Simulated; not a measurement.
# CrBr2, PBE with spin-orbit coupling: a self-consistent calculation at fixed positions

Program: an electronic-structure code (development build), plane waves with its own PAW datasets. The cell is a known structure type with other elements put in, at an estimated volume. It was generated, and needn't be a real material.

## Input

Lengths are in Å, energies in eV and positions fractional. Keys for the starting density, mixing and convergence are left out.

```yaml
crystal:
  lattice:
    - [0.0, 3.229552, 3.229552]
    - [3.229552, 0.0, 3.229552]
    - [3.229552, 3.229552, 0.0]
  atoms:
    - { symbol: Cr, position: [0.0, 0.0, 0.0] }
    - { symbol: Br, position: [0.25, 0.25, 0.25] }
    - { symbol: Br, position: [0.75, 0.75, 0.75] }
kpoints:
  mp_grid: { grid: [5, 5, 5], shift: [0.0, 0.0, 0.0] }
magnetization:
  noncollinear: true
  spin_orbit: true
scf:
  occupations: { method: fermi_dirac }
hamiltonian:
  pseudopotentials: { kind: paw_fr }
  xc: pbe
basis:
  ecutwfc: 420
```

## Result

- Free energy: -8943.8787 eV per cell, -2981.2929 eV per atom (its zero depends on the PAW datasets)
- Energy extrapolated to zero smearing: -8943.8034 eV per cell
- Valence electrons: 28
- k-points at the start of the run: 10
- Spin: spinor wavefunctions, with every site's spin moment under 0.01 μB

Electrons near each atom are the smooth valence density's integral over a sphere (radii in Å: Cr 1.40, Br 1.40). The spheres may overlap, only waves up to 11 Å⁻¹ are summed, and the values aren't ionic charges.

| Atom | Electrons |
|---|---|
| Cr 1 | 12.86 |
| Br 2 | 6.09 |
| Br 3 | 6.09 |

Long-wave Fourier components of the smooth valence density, as its integral over the cell times exp(-iG·r), in electrons:

| h k l | d, Å | Re | Im |
|---|---|---|---|
| 0 0 1 | 3.729 | 10.5 | 0.00 |
| 0 1 0 | 3.729 | 10.5 | 0.00 |
| 1 0 0 | 3.729 | 10.5 | 0.00 |
| 1 1 1 | 3.729 | 10.5 | 0.00 |
| 0 1 1 | 3.230 | 3.35 | 0.00 |
| 1 0 1 | 3.230 | 3.35 | 0.00 |
| 1 1 0 | 3.230 | 3.35 | 0.00 |
| 0 1 -1 | 2.284 | 10.4 | 0.00 |
| 1 0 -1 | 2.284 | 10.4 | 0.00 |
| 1 1 2 | 2.284 | 10.4 | 0.00 |
| 1 2 1 | 2.284 | 10.4 | 0.00 |
| 1 -1 0 | 2.284 | 10.4 | 0.00 |
| 2 1 1 | 2.284 | 10.4 | 0.00 |
| 0 1 2 | 1.948 | 6.45 | 0.00 |

A later search on this cell and these settings reached a state 538 meV per atom lower, so the state above isn't the ground state.
